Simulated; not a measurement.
# ReCl6Rb2, PBE: a self-consistent calculation at fixed positions

Program: an electronic-structure code (development build), plane waves with its own PAW datasets. The cell is a known structure type with other elements put in, then strained and with its atoms displaced. It was generated, and needn't be a real material.

## Input

Lengths are in Å, energies in eV and positions fractional. Keys for the starting density, mixing and convergence are left out.

```yaml
crystal:
  lattice:
    - [3.556179, 6.135289, 0.011745]
    - [-3.515372, 6.111729, -0.007114]
    - [0.014847, 0.002105, 5.560262]
  atoms:
    - { symbol: Re, position: [0.999611, 0.997013, 0.998746] }
    - { symbol: Cl, position: [0.321928, 0.852892, 0.184604] }
    - { symbol: Cl, position: [0.828263, 0.311052, 0.231695] }
    - { symbol: Cl, position: [0.865654, 0.815309, 0.220887] }
    - { symbol: Cl, position: [0.156929, 0.157963, 0.778347] }
    - { symbol: Cl, position: [0.175533, 0.660964, 0.756174] }
    - { symbol: Cl, position: [0.681724, 0.152119, 0.758513] }
    - { symbol: Rb, position: [0.336204, 0.319861, 0.271986] }
    - { symbol: Rb, position: [0.649902, 0.673256, 0.703362] }
kpoints:
  mp_grid: { grid: [3, 3, 3], shift: [0.0, 0.0, 0.5] }
magnetization:
  spin_polarized: false
scf:
  occupations: { method: fermi_dirac }
  lower_state_search: "off"
hamiltonian:
  pseudopotentials: { kind: paw }
  xc: pbe
basis:
  ecutwfc: 420
```

## Result

- Free energy: -23890.2256 eV per cell, -2654.4695 eV per atom (its zero depends on the PAW datasets)
- Energy extrapolated to zero smearing: -23890.0644 eV per cell
- Valence electrons: 75
- k-points at the start of the run: 14
- Spin: not polarised

Electrons near each atom are the smooth valence density's integral over a sphere (radii in Å: Re 1.40, Cl 1.28, Rb 1.40). The spheres may overlap, only waves up to 11 Å⁻¹ are summed, and the values aren't ionic charges.

| Atom | Electrons |
|---|---|
| Re 1 | 13.79 |
| Cl 2 | 6.35 |
| Cl 3 | 6.28 |
| Cl 4 | 6.29 |
| Cl 5 | 6.30 |
| Cl 6 | 6.23 |
| Cl 7 | 6.26 |
| Rb 8 | 7.44 |
| Rb 9 | 7.44 |

Long-wave Fourier components of the smooth valence density, as its integral over the cell times exp(-iG·r), in electrons:

| h k l | d, Å | Re | Im |
|---|---|---|---|
| 1 0 0 | 6.142 | 12.5 | -0.86 |
| 1 1 0 | 6.123 | 13.3 | 0.16 |
| 0 1 0 | 6.106 | 13.6 | -0.01 |
| 0 0 1 | 5.560 | 14.9 | 0.45 |
| 1 0 1 | 4.132 | 10.8 | -2.81 |
| 0 1 -1 | 4.120 | 16.0 | 0.52 |
| 1 1 1 | 4.118 | 14.5 | 0.03 |
| 1 1 -1 | 4.115 | 10.1 | -1.47 |
| 1 0 -1 | 4.112 | 13.7 | -0.95 |
| 0 1 1 | 4.103 | 10.7 | 0.48 |
| 2 1 0 | 3.546 | 10.9 | 2.65 |
| 1 -1 0 | 3.536 | 10.7 | -0.40 |
| 1 2 0 | 3.525 | 10.9 | -1.34 |
| 2 0 0 | 3.071 | -5.63 | 0.20 |

This state isn't known to be the ground state.
